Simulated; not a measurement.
# N2Co2Nd2, PBE +U: a self-consistent calculation at fixed positions

Program: an electronic-structure code (development build), plane waves with its own PAW datasets. The cell is a known structure type with other elements put in, at an estimated volume. It was generated, and needn't be a real material.

## Input

Lengths are in Å, energies in eV and positions fractional. Keys for the starting density, mixing and convergence are left out.

```yaml
crystal:
  lattice:
    - [3.52618523, 0.0, 0.0]
    - [0.0, 3.52618523, 0.0]
    - [0.0, 0.0, 6.83607934]
  atoms:
    - { symbol: "N", position: [0.0, 0.0, 0.0] }
    - { symbol: "N", position: [0.5, 0.5, 0.0] }
    - { symbol: Co, position: [0.5, 0.0, 0.624] }
    - { symbol: Co, position: [0.0, 0.5, 0.376] }
    - { symbol: Nd, position: [0.5, 0.0, 0.165] }
    - { symbol: Nd, position: [0.0, 0.5, 0.835] }
kpoints:
  mp_grid: { grid: [5, 5, 3], shift: [0.5, 0.5, 0.0] }
magnetization:
  spin_polarized: true
scf:
  occupations: { method: fermi_dirac }
hamiltonian:
  pseudopotentials: { kind: paw }
  xc: pbe
  hubbard:
    projectors: all-electron-ortho-atomic
    sites:
      - { species: Co, l: d, u_eff: 5.94 }
      - { species: Nd, l: f, u_eff: 2.51 }
basis:
  ecutwfc: 420
```

## Result

- Free energy: -25674.3505 eV per cell, -4279.0584 eV per atom (its zero depends on the PAW datasets)
- Energy extrapolated to zero smearing: -25674.3242 eV per cell
- Valence electrons: 72
- k-points at the start of the run: 38 (the crystal's symmetry wasn't imposed)
- Spin: collinear
- Total spin moment of the cell: about 1.4 μB

Electrons near each atom are the smooth valence density's integral over a sphere (radii in Å: N 1.02, Co 1.39, Nd 1.40). The spheres may overlap, only waves up to 11 Å⁻¹ are summed, and the values aren't ionic charges. The spin moments are the program's own, from other spheres that don't overlap.

| Atom | Electrons | Spin moment, μB |
|---|---|---|
| N 1 | 5.21 | -0.20 |
| N 2 | 5.21 | -0.20 |
| Co 3 | 16.22 | -1.92 |
| Co 4 | 16.22 | -1.92 |
| Nd 5 | 12.43 | 2.54 |
| Nd 6 | 12.43 | 2.54 |

Long-wave Fourier components of the smooth valence density, as its integral over the cell times exp(-iG·r), in electrons:

| h k l | d, Å | Re | Im |
|---|---|---|---|
| 0 0 1 | 6.836 | -1.16 | 0.00 |
| 0 0 2 | 3.418 | 0.72 | 0.00 |
| 0 1 1 | 3.134 | 0.00 | 6.06 |
| 0 1 -1 | 3.134 | 0.00 | -6.09 |
| 1 0 1 | 3.134 | 0.00 | -6.06 |
| 1 0 -1 | 3.134 | 0.00 | 6.09 |
| 1 1 0 | 2.493 | -26.8 | 0.00 |
| 1 -1 0 | 2.493 | -26.8 | 0.00 |
| 0 1 2 | 2.454 | 0.00 | -30.9 |
| 0 1 -2 | 2.454 | 0.00 | 31.0 |
| 1 0 2 | 2.454 | 0.00 | 30.9 |
| 1 0 -2 | 2.454 | 0.00 | -31.0 |
| 1 1 1 | 2.342 | 16.5 | 0.00 |
| 1 1 -1 | 2.342 | 16.4 | 0.00 |

This state isn't known to be the ground state. An open f shell has many self-consistent states, and a run often ends in a higher one.
